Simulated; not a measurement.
# Sm6In2, PBE: a self-consistent calculation at fixed positions

Program: an electronic-structure code (development build), plane waves with its own PAW datasets. The cell is strained, with displaced atoms. It was generated, and needn't be a real material.

## Input

Lengths are in Å, energies in eV and positions fractional. Keys for the starting density, mixing and convergence are left out.

```yaml
crystal:
  lattice:
    - [10.036136, 0.095828, -0.086555]
    - [0.047914, 5.00744, -0.014603]
    - [-0.043278, -0.014603, 4.964749]
  atoms:
    - { symbol: Sm, position: [0.994201, 0.496063, 0.432827] }
    - { symbol: Sm, position: [0.464957, 0.538322, 0.527336] }
    - { symbol: Sm, position: [0.253704, 0.975333, 0.480114] }
    - { symbol: Sm, position: [0.71347, 0.0389, 0.511291] }
    - { symbol: Sm, position: [0.242654, 0.509853, 0.016655] }
    - { symbol: Sm, position: [0.768206, 0.472796, 0.987173] }
    - { symbol: In, position: [0.977243, 0.939497, 0.967888] }
    - { symbol: In, position: [0.53244, 0.011668, 0.964531] }
kpoints:
  mp_grid: { grid: [2, 4, 4], shift: [0.5, 0.0, 0.5] }
magnetization:
  spin_polarized: false
scf:
  occupations: { method: fermi_dirac }
  lower_state_search: "off"
hamiltonian:
  pseudopotentials: { kind: paw }
  xc: pbe
basis:
  ecutwfc: 420
```

## Result

- Free energy: -60637.3775 eV per cell, -7579.6722 eV per atom (its zero depends on the PAW datasets)
- Energy extrapolated to zero smearing: -60635.1820 eV per cell
- Valence electrons: 122
- k-points at the start of the run: 16
- Spin: not polarised

Electrons near each atom are the smooth valence density's integral over a sphere (radii in Å: Sm 1.40, In 1.40). The spheres may overlap, only waves up to 11 Å⁻¹ are summed, and the values aren't ionic charges.

| Atom | Electrons |
|---|---|
| Sm 1 | 13.75 |
| Sm 2 | 13.78 |
| Sm 3 | 13.77 |
| Sm 4 | 13.76 |
| Sm 5 | 13.76 |
| Sm 6 | 13.76 |
| In 7 | 11.49 |
| In 8 | 11.53 |

Long-wave Fourier components of the smooth valence density, as its integral over the cell times exp(-iG·r), in electrons:

| h k l | d, Å | Re | Im |
|---|---|---|---|
| 1 0 0 | 10.034 | -0.88 | 1.05 |
| 2 0 0 | 5.017 | -4.63 | 1.77 |
| 0 1 0 | 5.007 | -4.52 | 3.40 |
| 0 0 1 | 4.964 | -2.96 | 0.51 |
| 1 1 0 | 4.514 | 1.67 | 6.93 |
| 1 0 -1 | 4.480 | 10.2 | 12.8 |
| 1 -1 0 | 4.446 | -13.5 | 3.33 |
| 1 0 1 | 4.419 | 0.99 | -1.33 |
| 2 1 0 | 3.578 | -4.97 | -5.13 |
| 2 0 -1 | 3.559 | -2.70 | -2.34 |
| 0 1 -1 | 3.535 | -3.70 | -5.52 |
| 0 1 1 | 3.515 | -4.51 | 5.87 |
| 2 -1 0 | 3.511 | 0.92 | -17.1 |
| 2 0 1 | 3.499 | -2.75 | 1.16 |

This state isn't known to be the ground state.
